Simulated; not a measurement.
# AsAu2F6, r2SCAN with spin-orbit coupling: a self-consistent calculation at fixed positions

Program: an electronic-structure code (development build), plane waves with its own PAW datasets. The cell is a known structure type with other elements put in, then strained and with its atoms displaced. It was generated, and needn't be a real material.

## Input

Lengths are in Å, energies in eV and positions fractional. Keys for the starting density, mixing and convergence are left out.

```yaml
crystal:
  lattice:
    - [3.096186, 5.570716, -0.123615]
    - [-3.22419, 5.64462, -0.183329]
    - [0.046461, -0.137882, 4.962715]
  atoms:
    - { symbol: As, position: [0.006464, 0.002369, 0.015722] }
    - { symbol: Au, position: [0.675389, 0.670189, 0.70565] }
    - { symbol: Au, position: [0.321865, 0.336833, 0.292306] }
    - { symbol: F, position: [0.315108, 0.846198, 0.251137] }
    - { symbol: F, position: [0.802611, 0.346255, 0.219495] }
    - { symbol: F, position: [0.839548, 0.844953, 0.234134] }
    - { symbol: F, position: [0.173173, 0.15778, 0.762388] }
    - { symbol: F, position: [0.150427, 0.702039, 0.770317] }
    - { symbol: F, position: [0.684187, 0.154958, 0.755954] }
kpoints:
  mp_grid: { grid: [4, 3, 4], shift: [0.0, 0.0, 0.0] }
magnetization:
  noncollinear: true
  spin_orbit: true
scf:
  occupations: { method: cold, width: 0.1799 }
hamiltonian:
  pseudopotentials: { kind: paw_fr }
  xc: r2scan
basis:
  ecutwfc: 500
```

## Result

- Free energy: -35986.2995 eV per cell, -3998.4777 eV per atom (its zero depends on the PAW datasets)
- Energy extrapolated to zero smearing: -35986.3703 eV per cell
- Valence electrons: 95
- k-points at the start of the run: 26
- Spin: spinor wavefunctions, with every site's spin moment under 0.01 μB

Electrons near each atom are the smooth valence density's integral over a sphere (radii in Å: As 1.40, Au 1.40, F 0.96). The spheres may overlap, only waves up to 11 Å⁻¹ are summed, and the values aren't ionic charges.

| Atom | Electrons |
|---|---|
| As 1 | 13.56 |
| Au 2 | 17.28 |
| Au 3 | 17.29 |
| F 4 | 6.60 |
| F 5 | 6.58 |
| F 6 | 6.58 |
| F 7 | 6.57 |
| F 8 | 6.61 |
| F 9 | 6.58 |

Long-wave Fourier components of the smooth valence density, as its integral over the cell times exp(-iG·r), in electrons:

| h k l | d, Å | Re | Im |
|---|---|---|---|
| 1 1 0 | 5.600 | 3.77 | -0.20 |
| 0 1 0 | 5.556 | 5.61 | 0.90 |
| 1 0 0 | 5.451 | 5.62 | 0.02 |
| 0 0 1 | 4.957 | 7.16 | -1.14 |
| 1 1 -1 | 3.817 | 2.74 | 1.32 |
| 0 1 -1 | 3.780 | 27.9 | -1.69 |
| 1 0 -1 | 3.688 | 28.9 | 0.35 |
| 1 0 1 | 3.647 | 1.54 | 0.12 |
| 0 1 1 | 3.622 | 0.92 | 0.22 |
| 1 1 1 | 3.615 | 27.9 | -2.19 |
| 1 2 0 | 3.246 | 24.0 | 0.72 |
| 2 1 0 | 3.183 | 23.0 | 1.50 |
| 1 -1 0 | 3.159 | 23.8 | -3.23 |
| 2 2 0 | 2.800 | -13.2 | -0.14 |

This state isn't known to be the ground state.
